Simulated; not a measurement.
# Ga2O4Cu2, r2SCAN: a self-consistent calculation at fixed positions

Program: an electronic-structure code (development build), plane waves with its own PAW datasets. The cell matches entry 1537363 of the Crystallography Open Database, at 1.018 times its volume per atom.

## Input

Lengths are in Å, energies in eV and positions fractional. Keys for the starting density, mixing and convergence are left out.

```yaml
crystal:
  lattice:
    - [11.22852091, 2.94574593, 0.0]
    - [0.77280406, -2.94574593, 0.0]
    - [5.22785842, 1.3715024, 2.60698912]
  atoms:
    - { symbol: Ga, position: [0.0, 0.5, 0.5] }
    - { symbol: Ga, position: [0.5, 0.0, 0.5] }
    - { symbol: O, position: [0.11, 0.0, 0.11] }
    - { symbol: O, position: [0.61, 0.5, 0.11] }
    - { symbol: O, position: [0.39, 0.5, 0.89] }
    - { symbol: O, position: [0.89, 0.0, 0.89] }
    - { symbol: Cu, position: [0.0, 0.0, 0.0] }
    - { symbol: Cu, position: [0.5, 0.5, 0.0] }
kpoints:
  mp_grid: { grid: [4, 6, 7], shift: [0.5, 0.0, 0.5] }
magnetization:
  spin_polarized: true
scf:
  occupations: { method: fermi_dirac }
hamiltonian:
  pseudopotentials: { kind: paw }
  xc: r2scan
basis:
  ecutwfc: 500
```

## Result

- Free energy: -23118.8478 eV per cell, -2889.8560 eV per atom (its zero depends on the PAW datasets)
- Energy extrapolated to zero smearing: -23118.8476 eV per cell
- Valence electrons: 88
- k-points at the start of the run: 56
- Spin: collinear, with every site's spin moment under 0.01 μB

Electrons near each atom are the smooth valence density's integral over a sphere (radii in Å: Ga 1.40, O 0.95, Cu 1.40). The spheres may overlap, only waves up to 11 Å⁻¹ are summed, and the values aren't ionic charges.

| Atom | Electrons |
|---|---|
| Ga 1 | 12.69 |
| Ga 2 | 12.69 |
| O 3 | 5.78 |
| O 4 | 5.78 |
| O 5 | 5.78 |
| O 6 | 5.78 |
| Cu 7 | 18.73 |
| Cu 8 | 18.73 |

Long-wave Fourier components of the smooth valence density, as its integral over the cell times exp(-iG·r), in electrons:

| h k l | d, Å | Re | Im |
|---|---|---|---|
| 2 0 1 | 5.737 | 1.38 | 0.00 |
| 4 0 2 | 2.869 | 36.9 | 0.00 |
| 1 1 0 | 2.607 | 23.0 | 0.00 |
| 1 -1 0 | 2.607 | 23.0 | 0.00 |
| 0 0 1 | 2.607 | 23.0 | 0.00 |
| 1 1 1 | 2.522 | 45.9 | 0.00 |
| 1 -1 1 | 2.522 | 45.9 | 0.00 |
| 2 0 0 | 2.522 | 45.9 | 0.00 |
| 3 1 1 | 2.249 | 27.0 | 0.00 |
| 3 -1 1 | 2.249 | 27.0 | 0.00 |
| 2 0 2 | 2.249 | 27.0 | 0.00 |
| 4 0 1 | 2.094 | -3.09 | 0.00 |
| 3 1 2 | 2.094 | -3.09 | 0.00 |
| 3 -1 2 | 2.094 | -3.09 | 0.00 |

This state isn't known to be the ground state.
